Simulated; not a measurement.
# Al2BeZn2, r2SCAN: a self-consistent calculation at fixed positions

Program: an electronic-structure code (development build), plane waves with its own PAW datasets. The cell is a known structure type with other elements put in, then strained and with its atoms displaced. It was generated, and needn't be a real material.

## Input

Lengths are in Å, energies in eV and positions fractional. Keys for the starting density, mixing and convergence are left out.

```yaml
crystal:
  lattice:
    - [0.000866, 3.749296, 0.00065]
    - [3.751019, 0.000866, -0.000534]
    - [1.876628, 1.874247, -4.813386]
  atoms:
    - { symbol: Al, position: [0.755185, 0.262939, 0.511719] }
    - { symbol: Al, position: [0.267424, 0.744463, 0.493173] }
    - { symbol: Be, position: [0.01903, 0.009009, 0.004657] }
    - { symbol: Zn, position: [0.377269, 0.384732, 0.241339] }
    - { symbol: Zn, position: [0.621724, 0.617644, 0.759608] }
kpoints:
  mp_grid: { grid: [5, 5, 4], shift: [0.5, 0.5, 0.0] }
magnetization:
  spin_polarized: false
scf:
  occupations: { method: fermi_dirac, width: 0.1102 }
  lower_state_search: "off"
hamiltonian:
  pseudopotentials: { kind: paw }
  xc: r2scan
basis:
  ecutwfc: 500
```

## Result

- Free energy: -7820.9230 eV per cell, -1564.1846 eV per atom (its zero depends on the PAW datasets)
- Energy extrapolated to zero smearing: -7820.8956 eV per cell
- Valence electrons: 32
- k-points at the start of the run: 51
- Spin: not polarised

Electrons near each atom are the smooth valence density's integral over a sphere (radii in Å: Al 1.40, Be 1.31, Zn 1.40). The spheres may overlap, only waves up to 11 Å⁻¹ are summed, and the values aren't ionic charges.

| Atom | Electrons |
|---|---|
| Al 1 | 2.86 |
| Al 2 | 2.85 |
| Be 3 | 1.29 |
| Zn 4 | 12.08 |
| Zn 5 | 12.10 |

Long-wave Fourier components of the smooth valence density, as its integral over the cell times exp(-iG·r), in electrons:

| h k l | d, Å | Re | Im |
|---|---|---|---|
| 0 0 1 | 4.813 | -0.94 | 0.01 |
| 0 1 1 | 3.495 | -12.0 | 0.06 |
| 0 1 0 | 3.495 | -13.1 | 0.06 |
| 1 0 0 | 3.494 | -12.5 | -0.13 |
| 1 0 1 | 3.493 | -12.8 | -0.12 |
| 1 1 1 | 2.652 | 15.4 | -0.11 |
| 1 -1 0 | 2.651 | 15.4 | 0.18 |
| 0 1 2 | 2.439 | 9.95 | -0.15 |
| 1 0 -1 | 2.438 | 9.88 | 0.05 |
| 0 1 -1 | 2.438 | 9.46 | -0.05 |
| 1 0 2 | 2.438 | 9.63 | -0.05 |
| 0 0 2 | 2.407 | -14.2 | 0.07 |
| 1 1 0 | 2.323 | 1.05 | -0.03 |
| 1 1 2 | 2.323 | 0.61 | -0.04 |

This state isn't known to be the ground state.
